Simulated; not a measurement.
# F8K2Au, PBE: a self-consistent calculation at fixed positions

Program: an electronic-structure code (development build), plane waves with its own PAW datasets. The cell is a crystal's, with a point defect. It was generated, and needn't be a real material.

## Input

Lengths are in Å, energies in eV and positions fractional. Keys for the starting density, mixing and convergence are left out.

```yaml
crystal:
  lattice:
    - [0.024869, 6.034046, 0.108663]
    - [6.039652, 0.024869, -0.057033]
    - [3.086437, 2.926237, -5.85156]
  atoms:
    - { symbol: F, position: [0.768525, 0.293363, 0.754053] }
    - { symbol: F, position: [0.304737, 0.4359, 0.738502] }
    - { symbol: F, position: [0.468257, 0.972527, 0.764408] }
    - { symbol: F, position: [0.951362, 0.781084, 0.770621] }
    - { symbol: F, position: [0.714222, 0.542484, 0.262067] }
    - { symbol: F, position: [0.226315, 0.744121, 0.223738] }
    - { symbol: F, position: [0.083602, 0.199573, 0.220037] }
    - { symbol: F, position: [0.509132, 0.04317, 0.245242] }
    - { symbol: K, position: [0.245262, 0.258221, 0.491927] }
    - { symbol: K, position: [0.774903, 0.750065, 0.521996] }
    - { symbol: Au, position: [0.978566, 0.50554, 0.015396] }
kpoints:
  mp_grid: { grid: [4, 4, 3], shift: [0.0, 0.0, 0.5] }
magnetization:
  spin_polarized: false
scf:
  occupations: { method: fermi_dirac }
  lower_state_search: "off"
hamiltonian:
  pseudopotentials: { kind: paw }
  xc: pbe
basis:
  ecutwfc: 420
```

## Result

- Free energy: -22682.1090 eV per cell, -2062.0099 eV per atom (its zero depends on the PAW datasets)
- Energy extrapolated to zero smearing: -22681.7664 eV per cell
- Valence electrons: 93
- k-points at the start of the run: 26
- Spin: not polarised

Electrons near each atom are the smooth valence density's integral over a sphere (radii in Å: F 0.96, K 1.40, Au 1.40). The spheres may overlap, only waves up to 11 Å⁻¹ are summed, and the values aren't ionic charges.

| Atom | Electrons |
|---|---|
| F 1 | 6.43 |
| F 2 | 6.50 |
| F 3 | 6.40 |
| F 4 | 6.68 |
| F 5 | 6.61 |
| F 6 | 6.41 |
| F 7 | 6.58 |
| F 8 | 6.40 |
| K 9 | 7.84 |
| K 10 | 7.85 |
| Au 11 | 17.74 |

Long-wave Fourier components of the smooth valence density, as its integral over the cell times exp(-iG·r), in electrons:

| h k l | d, Å | Re | Im |
|---|---|---|---|
| 0 0 1 | 5.874 | 4.66 | -0.77 |
| 1 0 0 | 5.445 | 13.9 | 0.01 |
| 0 1 1 | 5.412 | -12.7 | 0.90 |
| 0 1 0 | 5.330 | -14.3 | -0.53 |
| 1 0 1 | 5.289 | 10.6 | -0.72 |
| 1 1 1 | 4.286 | -18.3 | -1.74 |
| 1 -1 0 | 4.249 | -11.1 | -8.21 |
| 1 -1 -1 | 3.507 | -23.7 | -3.08 |
| 1 1 0 | 3.482 | -26.4 | -1.52 |
| 1 1 2 | 3.443 | -22.0 | 2.27 |
| 1 -1 1 | 3.381 | -25.8 | -0.52 |
| 1 0 -1 | 3.339 | 16.8 | 1.83 |
| 0 1 2 | 3.314 | -13.7 | 3.87 |
| 0 1 -1 | 3.258 | -10.5 | 1.44 |

This state isn't known to be the ground state.
